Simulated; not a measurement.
# VRh3, PBE: a self-consistent calculation at fixed positions

Program: an electronic-structure code (development build), plane waves with its own PAW datasets. The cell is strained, with displaced atoms. It was generated, and needn't be a real material.

## Input

Lengths are in Å, energies in eV and positions fractional. Keys for the starting density, mixing and convergence are left out.

```yaml
crystal:
  lattice:
    - [3.688477, 0.053868, 0.01147]
    - [0.053868, 3.566633, -0.035447]
    - [0.01147, -0.035447, 3.701552]
  atoms:
    - { symbol: V, position: [0.994262, 0.990227, 0.995869] }
    - { symbol: Rh, position: [0.984646, 0.495668, 0.4939] }
    - { symbol: Rh, position: [0.500621, 0.002069, 0.494349] }
    - { symbol: Rh, position: [0.505299, 0.503729, 0.999564] }
kpoints:
  mp_grid: { grid: [5, 5, 5], shift: [0.5, 0.0, 0.0] }
magnetization:
  spin_polarized: false
scf:
  occupations: { method: fermi_dirac }
  lower_state_search: "off"
hamiltonian:
  pseudopotentials: { kind: paw }
  xc: pbe
basis:
  ecutwfc: 420
```

## Result

- Free energy: -22121.7836 eV per cell, -5530.4459 eV per atom (its zero depends on the PAW datasets)
- Energy extrapolated to zero smearing: -22121.7466 eV per cell
- Valence electrons: 64
- k-points at the start of the run: 63
- Spin: not polarised

Electrons near each atom are the smooth valence density's integral over a sphere (radii in Å: V 1.40, Rh 1.40). The spheres may overlap, only waves up to 11 Å⁻¹ are summed, and the values aren't ionic charges.

| Atom | Electrons |
|---|---|
| V 1 | 12.81 |
| Rh 2 | 16.88 |
| Rh 3 | 16.89 |
| Rh 4 | 16.88 |

Long-wave Fourier components of the smooth valence density, as the integral over the cell of the density times exp(-iG·r), in electrons:

| h k l | d, Å | Re | Im |
|---|---|---|---|
| 0 0 1 | 3.701 | -2.88 | -0.64 |
| 1 0 0 | 3.687 | -2.94 | 2.01 |
| 0 1 0 | 3.565 | -2.81 | 0.38 |
| 1 0 1 | 2.621 | -1.88 | -0.21 |
| 1 0 -1 | 2.603 | -1.91 | -0.49 |
| 1 1 0 | 2.602 | -1.91 | -0.80 |
| 0 1 -1 | 2.593 | -1.91 | 0.86 |
| 0 1 1 | 2.543 | -1.90 | 1.22 |
| 1 -1 0 | 2.526 | -1.82 | -0.98 |
| 1 1 -1 | 2.138 | 28.0 | 0.24 |
| 1 1 1 | 2.119 | 27.5 | 1.65 |
| 1 -1 1 | 2.104 | 27.4 | 1.04 |
| 1 -1 -1 | 2.068 | 26.8 | -0.36 |
| 0 0 2 | 1.851 | 22.6 | 1.16 |

This state isn't known to be the ground state.
